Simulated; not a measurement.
# Ag4SrAs2, HSE06: a self-consistent calculation at fixed positions

Program: an electronic-structure code (development build), plane waves with its own PAW datasets. The cell is a known structure type with other elements put in, then strained and with its atoms displaced. It was generated, and needn't be a real material.

## Input

Lengths are in Å, energies in eV and positions fractional. Keys for the starting density, mixing and convergence are left out.

```yaml
crystal:
  lattice:
    - [2.163824, 3.807131, 0.005728]
    - [-2.174101, 3.813064, -0.005589]
    - [0.025231, -2.53991, 8.54979]
  atoms:
    - { symbol: Ag, position: [0.143212, 0.139197, 0.439967] }
    - { symbol: Ag, position: [0.841169, 0.811651, 0.564766] }
    - { symbol: Ag, position: [0.43437, 0.42521, 0.33533] }
    - { symbol: Ag, position: [0.507589, 0.554205, 0.663312] }
    - { symbol: Sr, position: [0.030475, 0.995971, 0.00414] }
    - { symbol: As, position: [0.203356, 0.244853, 0.746663] }
    - { symbol: As, position: [0.746675, 0.70093, 0.258833] }
kpoints:
  mp_grid: { grid: [3, 3, 1], shift: [0, 0, 0] }
magnetization:
  spin_polarized: false
scf:
  occupations: { method: cold, width: 0.0106 }
hamiltonian:
  pseudopotentials: { kind: paw }
  xc: hse06
basis:
  ecutwfc: 420
```

## Result

The hybrid ran on the mesh above. Its free energy and density were then corrected to a 5×5×2 mesh, by adding the change that a PBE run showed between the two meshes.

- Free energy: -43637.7127 eV per cell, -6233.9590 eV per atom (its zero depends on the PAW datasets)
- Valence electrons: 116
- k-points at the start of the run: 5
- Spin: not polarised

Electrons near each atom are the smooth valence density's integral over a sphere (radii in Å: Ag 1.40, Sr 1.40, As 1.40). The spheres may overlap, only waves up to 11 Å⁻¹ are summed, and the values aren't ionic charges.

| Atom | Electrons |
|---|---|
| Ag 1 | 18.32 |
| Ag 2 | 18.33 |
| Ag 3 | 18.33 |
| Ag 4 | 18.34 |
| Sr 5 | 7.98 |
| As 6 | 14.15 |
| As 7 | 14.19 |

Long-wave Fourier components of the smooth valence density, as its integral over the cell times exp(-iG·r), in electrons:

| h k l | d, Å | Re | Im |
|---|---|---|---|
| 0 0 1 | 8.550 | -44.0 | 0.20 |
| 0 0 2 | 4.275 | -10.6 | -0.27 |
| 1 1 -1 | 3.769 | 0.89 | -2.46 |
| 0 1 0 | 3.732 | -9.19 | 0.18 |
| 1 0 0 | 3.728 | -2.15 | -4.90 |
| 1 1 0 | 3.652 | -4.64 | -4.88 |
| 0 1 -1 | 3.625 | 2.61 | -3.19 |
| 1 0 -1 | 3.608 | -3.51 | -1.72 |
| 1 1 -2 | 3.275 | 4.40 | 2.09 |
| 1 0 1 | 3.253 | 11.0 | 2.56 |
| 0 1 1 | 3.246 | 8.14 | 0.46 |
| 1 1 1 | 3.059 | 7.99 | -0.03 |
| 0 1 -2 | 3.047 | 4.91 | 0.20 |
| 1 0 -2 | 3.029 | 5.70 | -0.10 |

This state isn't known to be the ground state.
